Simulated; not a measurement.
# Be8Te8Se, PBE: a self-consistent calculation at fixed positions

Program: an electronic-structure code (development build), plane waves with its own PAW datasets. The cell is a crystal's, with a point defect. It was generated, and needn't be a real material.

## Input

Lengths are in Å, energies in eV and positions fractional. Keys for the starting density, mixing and convergence are left out.

```yaml
crystal:
  lattice:
    - [-0.277102, 5.654217, 5.901405]
    - [5.637044, 5.492273, -0.115159]
    - [-2.827716, 5.559046, -2.716981]
  atoms:
    - { symbol: Be, position: [0.994872, 0.013401, 0.000732] }
    - { symbol: Be, position: [0.486839, 0.994879, 0.998682] }
    - { symbol: Be, position: [0.496887, 0.510901, 0.997104] }
    - { symbol: Be, position: [0.7547, 0.743655, 0.504728] }
    - { symbol: Be, position: [0.994982, 0.506235, 0.998884] }
    - { symbol: Be, position: [0.229965, 0.771432, 0.509923] }
    - { symbol: Be, position: [0.243021, 0.254769, 0.497807] }
    - { symbol: Be, position: [0.745223, 0.274401, 0.493743] }
    - { symbol: Te, position: [0.177478, 0.176549, 0.885795] }
    - { symbol: Te, position: [0.688188, 0.192159, 0.878276] }
    - { symbol: Te, position: [0.687878, 0.687408, 0.88877] }
    - { symbol: Te, position: [0.941804, 0.939244, 0.365169] }
    - { symbol: Te, position: [0.193585, 0.698346, 0.869539] }
    - { symbol: Te, position: [0.441634, 0.92083, 0.391482] }
    - { symbol: Te, position: [0.449606, 0.422189, 0.389818] }
    - { symbol: Te, position: [0.942892, 0.429026, 0.349749] }
    - { symbol: Se, position: [0.297145, 0.798699, 0.107655] }
kpoints:
  mp_grid: { grid: [3, 3, 3], shift: [0.0, 0.0, 0.0] }
magnetization:
  spin_polarized: false
scf:
  occupations: { method: fermi_dirac }
  lower_state_search: "off"
hamiltonian:
  pseudopotentials: { kind: paw }
  xc: pbe
basis:
  ecutwfc: 420
```

## Result

- Free energy: -62049.9142 eV per cell, -3649.9950 eV per atom (its zero depends on the PAW datasets)
- Energy extrapolated to zero smearing: -62049.8556 eV per cell
- Valence electrons: 160
- k-points at the start of the run: 14
- Spin: not polarised

Electrons near each atom are the smooth valence density's integral over a sphere (radii in Å: Be 1.31, Te 1.40, Se 1.40). The spheres may overlap, only waves up to 11 Å⁻¹ are summed, and the values aren't ionic charges.

| Atom | Electrons |
|---|---|
| Be 1 | 2.18 |
| Be 2 | 1.85 |
| Be 3 | 2.01 |
| Be 4 | 1.73 |
| Be 5 | 1.94 |
| Be 6 | 2.00 |
| Be 7 | 1.74 |
| Be 8 | 1.96 |
| Te 9 | 14.33 |
| Te 10 | 14.22 |
| Te 11 | 14.30 |
| Te 12 | 14.28 |
| Te 13 | 14.35 |
| Te 14 | 14.25 |
| Te 15 | 14.26 |
| Te 16 | 14.32 |
| Se 17 | 15.42 |

Long-wave Fourier components of the smooth valence density, as its integral over the cell times exp(-iG·r), in electrons:

| h k l | d, Å | Re | Im |
|---|---|---|---|
| 1 0 0 | 7.174 | -3.85 | -13.3 |
| 0 1 0 | 6.932 | 6.00 | 13.9 |
| 1 1 0 | 6.429 | 15.8 | -12.5 |
| 0 0 1 | 6.411 | 13.1 | -10.4 |
| 1 1 1 | 5.563 | 2.70 | -13.8 |
| 1 0 1 | 5.319 | -5.60 | -9.08 |
| 0 1 1 | 5.174 | 9.80 | 9.09 |
| 1 0 -1 | 4.378 | 6.19 | -7.78 |
| 0 1 -1 | 4.346 | -3.17 | 11.0 |
| 1 -1 0 | 4.215 | -12.9 | -0.89 |
| 1 1 -1 | 3.930 | 12.4 | -3.79 |
| 2 1 1 | 3.889 | -11.8 | -3.04 |
| 2 1 0 | 3.880 | -11.6 | -10.6 |
| 1 2 0 | 3.764 | 12.6 | 5.38 |

This state isn't known to be the ground state.
